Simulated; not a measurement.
# CuNiSb2Si, r2SCAN with spin-orbit coupling: a self-consistent calculation at fixed positions

Program: an electronic-structure code (development build), plane waves with its own PAW datasets. The cell is a crystal's, with a point defect. It was generated, and needn't be a real material.

## Input

Lengths are in Å, energies in eV and positions fractional. Keys for the starting density, mixing and convergence are left out.

```yaml
crystal:
  lattice:
    - [4.389738, 0.061566, -0.025592]
    - [-2.141551, 3.787979, -0.009765]
    - [-0.03246, -0.033042, 5.499753]
  atoms:
    - { symbol: Cu, position: [0.039149, 0.021788, 0.00947], spin: 1, spin_axis: [-0.0059, -0.00601, 0.99996] }
    - { symbol: Ni, position: [0.974104, 0.970231, 0.514882], spin: 2, spin_axis: [-0.0059, -0.00601, 0.99996] }
    - { symbol: Sb, position: [0.330823, 0.647956, 0.236234] }
    - { symbol: Sb, position: [0.694199, 0.350664, 0.71114] }
    - { symbol: Si, position: [0.753093, 0.446031, 0.176135] }
kpoints:
  mp_grid: { grid: [5, 5, 4], shift: [0.0, 0.0, 0.5] }
magnetization:
  noncollinear: true
  spin_orbit: true
scf:
  occupations: { method: fermi_dirac }
hamiltonian:
  pseudopotentials: { kind: paw_fr }
  xc: r2scan
basis:
  ecutwfc: 500
```

## Result

- Free energy: -26085.4530 eV per cell, -5217.0906 eV per atom (its zero depends on the PAW datasets)
- Energy extrapolated to zero smearing: -26085.3977 eV per cell
- Valence electrons: 71
- k-points at the start of the run: 100
- Spin: spinor wavefunctions, with every site's spin moment under 0.01 μB

Electrons near each atom are the smooth valence density's integral over a sphere (radii in Å: Cu 1.40, Ni 1.38, Sb 1.40, Si 1.40). The spheres may overlap, only waves up to 11 Å⁻¹ are summed, and the values aren't ionic charges.

| Atom | Electrons |
|---|---|
| Cu 1 | 18.56 |
| Ni 2 | 17.47 |
| Sb 3 | 13.41 |
| Sb 4 | 13.14 |
| Si 5 | 3.80 |

Long-wave Fourier components of the smooth valence density, as its integral over the cell times exp(-iG·r), in electrons:

| h k l | d, Å | Re | Im |
|---|---|---|---|
| 0 0 1 | 5.499 | 0.27 | -2.22 |
| 1 0 0 | 3.851 | 21.7 | 1.10 |
| 0 1 0 | 3.817 | 16.3 | 0.00 |
| 1 -1 0 | 3.760 | 20.1 | -2.93 |
| 1 0 -1 | 3.179 | 17.0 | -9.94 |
| 0 1 -1 | 3.153 | -12.5 | -4.05 |
| 1 0 1 | 3.131 | -14.6 | -6.31 |
| 0 1 1 | 3.119 | 15.1 | -0.71 |
| 1 -1 -1 | 3.110 | -13.0 | 1.13 |
| 1 -1 1 | 3.098 | 16.2 | 0.37 |
| 0 0 2 | 2.750 | 10.8 | -10.1 |
| 1 0 -2 | 2.255 | 26.3 | 0.95 |
| 0 1 -2 | 2.244 | 32.3 | 0.79 |
| 1 1 0 | 2.229 | 35.1 | -1.84 |

This state isn't known to be the ground state.
